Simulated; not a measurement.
# S8Mg2Sc4, PBE: a self-consistent calculation at fixed positions

Program: an electronic-structure code (development build), plane waves with its own PAW datasets. The cell is strained, with displaced atoms. It was generated, and needn't be a real material.

## Input

Lengths are in Å, energies in eV and positions fractional. Keys for the starting density, mixing and convergence are left out.

```yaml
crystal:
  lattice:
    - [0.074566, 5.480891, 5.44046]
    - [5.629772, -0.076798, 5.591824]
    - [5.349653, 5.352136, 0.203321]
  atoms:
    - { symbol: S, position: [0.391891, 0.374713, 0.382929] }
    - { symbol: S, position: [0.405181, 0.872763, 0.862965] }
    - { symbol: S, position: [0.372043, 0.376223, 0.855696] }
    - { symbol: S, position: [0.870941, 0.3993, 0.86452] }
    - { symbol: S, position: [0.844159, 0.385239, 0.381802] }
    - { symbol: S, position: [0.860153, 0.863388, 0.869899] }
    - { symbol: S, position: [0.39657, 0.865598, 0.370151] }
    - { symbol: S, position: [0.858123, 0.870529, 0.391165] }
    - { symbol: Mg, position: [0.007238, 0.979275, 0.013247] }
    - { symbol: Mg, position: [0.244749, 0.250779, 0.253214] }
    - { symbol: Sc, position: [0.643978, 0.602652, 0.615946] }
    - { symbol: Sc, position: [0.118531, 0.618936, 0.636821] }
    - { symbol: Sc, position: [0.634777, 0.619898, 0.124052] }
    - { symbol: Sc, position: [0.600735, 0.144711, 0.622105] }
kpoints:
  mp_grid: { grid: [3, 3, 3], shift: [0.0, 0.5, 0.5] }
magnetization:
  spin_polarized: false
scf:
  occupations: { method: fermi_dirac }
  lower_state_search: "off"
hamiltonian:
  pseudopotentials: { kind: paw }
  xc: pbe
basis:
  ecutwfc: 420
```

## Result

- Free energy: -19631.6348 eV per cell, -1402.2596 eV per atom (its zero depends on the PAW datasets)
- Energy extrapolated to zero smearing: -19631.6348 eV per cell
- Valence electrons: 112
- k-points at the start of the run: 14
- Spin: not polarised

Electrons near each atom are the smooth valence density's integral over a sphere (radii in Å: S 1.32, Mg 1.40, Sc 1.40). The spheres may overlap, only waves up to 11 Å⁻¹ are summed, and the values aren't ionic charges.

| Atom | Electrons |
|---|---|
| S 1 | 5.42 |
| S 2 | 5.37 |
| S 3 | 5.43 |
| S 4 | 5.39 |
| S 5 | 5.46 |
| S 6 | 5.38 |
| S 7 | 5.33 |
| S 8 | 5.40 |
| Mg 9 | 8.99 |
| Mg 10 | 8.96 |
| Sc 11 | 9.45 |
| Sc 12 | 9.42 |
| Sc 13 | 9.50 |
| Sc 14 | 9.52 |

Long-wave Fourier components of the smooth valence density, as its integral over the cell times exp(-iG·r), in electrons:

| h k l | d, Å | Re | Im |
|---|---|---|---|
| 0 1 0 | 6.475 | -7.93 | 4.85 |
| 1 1 1 | 6.357 | -7.00 | -6.40 |
| 1 0 0 | 6.239 | -6.38 | 7.14 |
| 0 0 1 | 6.045 | -5.94 | 5.03 |
| 1 0 1 | 5.452 | 2.78 | -1.10 |
| 0 1 1 | 5.441 | 2.04 | 0.71 |
| 1 1 0 | 5.406 | -3.25 | 0.49 |
| 1 2 1 | 3.967 | 15.9 | 1.19 |
| 1 -1 0 | 3.927 | 15.7 | -5.99 |
| 2 1 1 | 3.861 | 15.7 | 0.98 |
| 0 1 -1 | 3.817 | 15.3 | 4.88 |
| 1 1 2 | 3.780 | 15.6 | -2.41 |
| 1 0 -1 | 3.715 | 15.3 | -0.97 |
| 0 2 1 | 3.373 | 16.1 | 17.5 |

This state isn't known to be the ground state.
